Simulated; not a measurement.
# Nb2Sb2Se2, r2SCAN: a self-consistent calculation at fixed positions

Program: an electronic-structure code (development build), plane waves with its own PAW datasets. The cell is a known structure type with other elements put in, at an estimated volume. It was generated, and needn't be a real material.

## Input

Lengths are in Å, energies in eV and positions fractional. Keys for the starting density, mixing and convergence are left out.

```yaml
crystal:
  lattice:
    - [0.0, 0.0, 5.094202]
    - [3.706638, 0.0, 0.0]
    - [1.853319, 6.40414, -2.547101]
  atoms:
    - { symbol: Nb, position: [0.6232, 0.8768, 0.2464] }
    - { symbol: Nb, position: [0.3768, 0.1232, 0.7536] }
    - { symbol: Sb, position: [0.235, 0.5, 0.0] }
    - { symbol: Sb, position: [0.765, 0.5, 0.0] }
    - { symbol: Se, position: [0.212, 0.788, 0.424] }
    - { symbol: Se, position: [0.788, 0.212, 0.576] }
kpoints:
  mp_grid: { grid: [4, 5, 3], shift: [0.5, 0.5, 0.0] }
magnetization:
  spin_polarized: false
scf:
  occupations: { method: cold, width: 0.0391 }
  lower_state_search: "off"
hamiltonian:
  pseudopotentials: { kind: paw }
  xc: r2scan
basis:
  ecutwfc: 500
```

## Result

- Free energy: -33083.1656 eV per cell, -5513.8609 eV per atom (its zero depends on the PAW datasets)
- Energy extrapolated to zero smearing: -33083.1652 eV per cell
- Valence electrons: 88
- k-points at the start of the run: 30
- Spin: not polarised

Electrons near each atom are the smooth valence density's integral over a sphere (radii in Å: Nb 1.40, Sb 1.40, Se 1.40). The spheres may overlap, only waves up to 11 Å⁻¹ are summed, and the values aren't ionic charges.

| Atom | Electrons |
|---|---|
| Nb 1 | 11.30 |
| Nb 2 | 11.30 |
| Sb 3 | 13.64 |
| Sb 4 | 13.64 |
| Se 5 | 15.12 |
| Se 6 | 15.12 |

Long-wave Fourier components of the smooth valence density, as its integral over the cell times exp(-iG·r), in electrons:

| h k l | d, Å | Re | Im |
|---|---|---|---|
| 0 0 1 | 6.404 | 0.81 | 0.00 |
| 1 0 0 | 4.734 | -5.39 | 0.00 |
| 1 0 -1 | 4.734 | -5.39 | 0.00 |
| 0 1 0 | 3.561 | -3.08 | 0.00 |
| 0 1 1 | 3.561 | -3.08 | 0.00 |
| 1 0 1 | 3.272 | -3.41 | 0.00 |
| 1 0 -2 | 3.272 | -3.42 | 0.00 |
| 0 0 2 | 3.202 | 17.4 | 0.00 |
| 1 1 0 | 2.997 | 6.61 | 0.00 |
| 1 -1 -1 | 2.997 | 6.60 | 0.00 |
| 0 1 2 | 2.799 | -38.7 | 0.00 |
| 0 1 -1 | 2.799 | -38.7 | 0.00 |
| 1 1 1 | 2.715 | -19.9 | 0.00 |
| 1 1 -1 | 2.715 | -19.9 | 0.00 |

This state isn't known to be the ground state.
